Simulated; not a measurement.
# Cd5Cu5Pr2O4, PBE: a self-consistent calculation at fixed positions

Program: an electronic-structure code (development build), plane waves with its own PAW datasets. The cell is a stack of two films. It was generated, and needn't be a real material.

## Input

Lengths are in Å, energies in eV and positions fractional. Keys for the starting density, mixing and convergence are left out.

```yaml
crystal:
  lattice:
    - [3.804464, -0.011651, -0.003434]
    - [1.912322, -3.307808, -0.007008]
    - [-0.019735, 0.035107, 22.075164]
  atoms:
    - { symbol: Cd, position: [0.922543, 0.151461, 0.035741] }
    - { symbol: Cd, position: [0.248214, 0.42459, 0.168134] }
    - { symbol: Cd, position: [0.629898, 0.808808, 0.307541] }
    - { symbol: Cd, position: [0.916765, 0.193589, 0.446415] }
    - { symbol: Cd, position: [0.241348, 0.431402, 0.570125] }
    - { symbol: Cu, position: [0.540805, 0.780746, 0.10636] }
    - { symbol: Cu, position: [0.974145, 0.119192, 0.23658] }
    - { symbol: Cu, position: [0.215284, 0.507251, 0.360625] }
    - { symbol: Cu, position: [0.647718, 0.769291, 0.509732] }
    - { symbol: Cu, position: [0.916317, 0.128198, 0.652594] }
    - { symbol: Pr, position: [0.313045, 0.066688, 0.764895] }
    - { symbol: Pr, position: [0.61098, 0.418512, 0.912533] }
    - { symbol: O, position: [0.65069, 0.449761, 0.800171] }
    - { symbol: O, position: [0.981462, 0.755265, 0.950624] }
    - { symbol: O, position: [0.970194, 0.653425, 0.723044] }
    - { symbol: O, position: [0.346447, 0.963133, 0.867936] }
kpoints:
  mp_grid: { grid: [6, 5, 1], shift: [0.5, 0.0, 0.5] }
magnetization:
  spin_polarized: false
scf:
  occupations: { method: fermi_dirac }
  lower_state_search: "off"
hamiltonian:
  pseudopotentials: { kind: paw }
  xc: pbe
basis:
  ecutwfc: 420
```

## Result

- Free energy: -90538.4740 eV per cell, -5658.6546 eV per atom (its zero depends on the PAW datasets)
- Energy extrapolated to zero smearing: -90538.0959 eV per cell
- Valence electrons: 245
- k-points at the start of the run: 15
- Spin: not polarised

Electrons near each atom are the smooth valence density's integral over a sphere (radii in Å: Cd 1.40, Cu 1.40, Pr 1.40, O 0.95). The spheres may overlap, only waves up to 11 Å⁻¹ are summed, and the values aren't ionic charges.

| Atom | Electrons |
|---|---|
| Cd 1 | 18.76 |
| Cd 2 | 18.89 |
| Cd 3 | 18.98 |
| Cd 4 | 18.77 |
| Cd 5 | 18.81 |
| Cu 6 | 18.52 |
| Cu 7 | 18.44 |
| Cu 8 | 18.56 |
| Cu 9 | 18.68 |
| Cu 10 | 18.18 |
| Pr 11 | 10.63 |
| Pr 12 | 10.65 |
| O 13 | 5.67 |
| O 14 | 5.64 |
| O 15 | 5.61 |
| O 16 | 5.71 |

Long-wave Fourier components of the smooth valence density, as its integral over the cell times exp(-iG·r), in electrons:

| h k l | d, Å | Re | Im |
|---|---|---|---|
| 0 0 1 | 22.075 | -17.3 | -29.6 |
| 0 0 2 | 11.037 | 2.70 | -13.9 |
| 0 0 3 | 7.358 | -5.76 | 0.23 |
| 0 0 4 | 5.519 | -0.77 | -10.3 |
| 0 0 5 | 4.415 | -15.1 | 7.17 |
| 0 0 6 | 3.679 | 5.16 | -0.28 |
| 1 1 0 | 3.305 | 1.93 | -19.3 |
| 0 1 0 | 3.302 | 1.64 | -12.2 |
| 1 0 0 | 3.288 | 20.3 | 6.55 |
| 1 1 -1 | 3.270 | 16.0 | -24.3 |
| 1 1 1 | 3.267 | 17.7 | -2.23 |
| 0 1 -1 | 3.267 | 1.03 | -2.33 |
| 0 1 1 | 3.264 | 19.4 | 5.70 |
| 1 0 1 | 3.252 | -15.1 | 0.69 |

This state isn't known to be the ground state.
